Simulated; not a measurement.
# IrN6Ba2Ca, r2SCAN: a self-consistent calculation at fixed positions

Program: an electronic-structure code (development build), plane waves with its own PAW datasets. The cell is a known structure type with other elements put in, at an estimated volume. It was generated, and needn't be a real material.

## Input

Lengths are in Å, energies in eV and positions fractional. Keys for the starting density, mixing and convergence are left out.

```yaml
crystal:
  lattice:
    - [0.0, 4.20397688, 4.20397688]
    - [4.20397688, 0.0, 4.20397688]
    - [4.20397688, 4.20397688, 0.0]
  atoms:
    - { symbol: Ir, position: [0.5, 0.5, 0.5] }
    - { symbol: "N", position: [0.7326, 0.2674, 0.2674] }
    - { symbol: "N", position: [0.2674, 0.7326, 0.2674] }
    - { symbol: "N", position: [0.2674, 0.7326, 0.7326] }
    - { symbol: "N", position: [0.7326, 0.2674, 0.7326] }
    - { symbol: "N", position: [0.2674, 0.2674, 0.7326] }
    - { symbol: "N", position: [0.7326, 0.7326, 0.2674] }
    - { symbol: Ba, position: [0.25, 0.25, 0.25] }
    - { symbol: Ba, position: [0.75, 0.75, 0.75] }
    - { symbol: Ca, position: [0.0, 0.0, 0.0] }
kpoints:
  mp_grid: { grid: [4, 4, 4], shift: [0.0, 0.0, 0.0] }
magnetization:
  spin_polarized: false
scf:
  occupations: { method: fermi_dirac }
  lower_state_search: "off"
hamiltonian:
  pseudopotentials: { kind: paw }
  xc: r2scan
basis:
  ecutwfc: 500
```

## Result

- Free energy: -28005.0053 eV per cell, -2800.5005 eV per atom (its zero depends on the PAW datasets)
- Energy extrapolated to zero smearing: -28004.8467 eV per cell
- Valence electrons: 77
- k-points at the start of the run: 8
- Spin: not polarised

Electrons near each atom are the smooth valence density's integral over a sphere (radii in Å: Ir 1.40, N 1.02, Ba 1.40, Ca 1.40). The spheres may overlap, only waves up to 11 Å⁻¹ are summed, and the values aren't ionic charges.

| Atom | Electrons |
|---|---|
| Ir 1 | 16.92 |
| N 2 | 4.74 |
| N 3 | 4.74 |
| N 4 | 4.74 |
| N 5 | 4.74 |
| N 6 | 4.74 |
| N 7 | 4.74 |
| Ba 8 | 7.38 |
| Ba 9 | 7.38 |
| Ca 10 | 9.05 |

Long-wave Fourier components of the smooth valence density, as its integral over the cell times exp(-iG·r), in electrons:

| h k l | d, Å | Re | Im |
|---|---|---|---|
| 0 0 1 | 4.854 | -8.41 | 0.00 |
| 0 1 0 | 4.854 | -8.41 | 0.00 |
| 1 0 0 | 4.854 | -8.41 | 0.00 |
| 1 1 1 | 4.854 | -8.41 | 0.00 |
| 0 1 1 | 4.204 | 17.2 | 0.00 |
| 1 0 1 | 4.204 | 17.2 | 0.00 |
| 1 1 0 | 4.204 | 17.2 | 0.00 |
| 1 2 1 | 2.973 | 15.5 | 0.00 |
| 2 1 1 | 2.973 | 15.5 | 0.00 |
| 0 1 -1 | 2.973 | 15.5 | 0.00 |
| 1 0 -1 | 2.973 | 15.5 | 0.00 |
| 1 1 2 | 2.973 | 15.5 | 0.00 |
| 1 -1 0 | 2.973 | 15.5 | 0.00 |
| 0 1 2 | 2.535 | -2.59 | 0.00 |

This state isn't known to be the ground state.
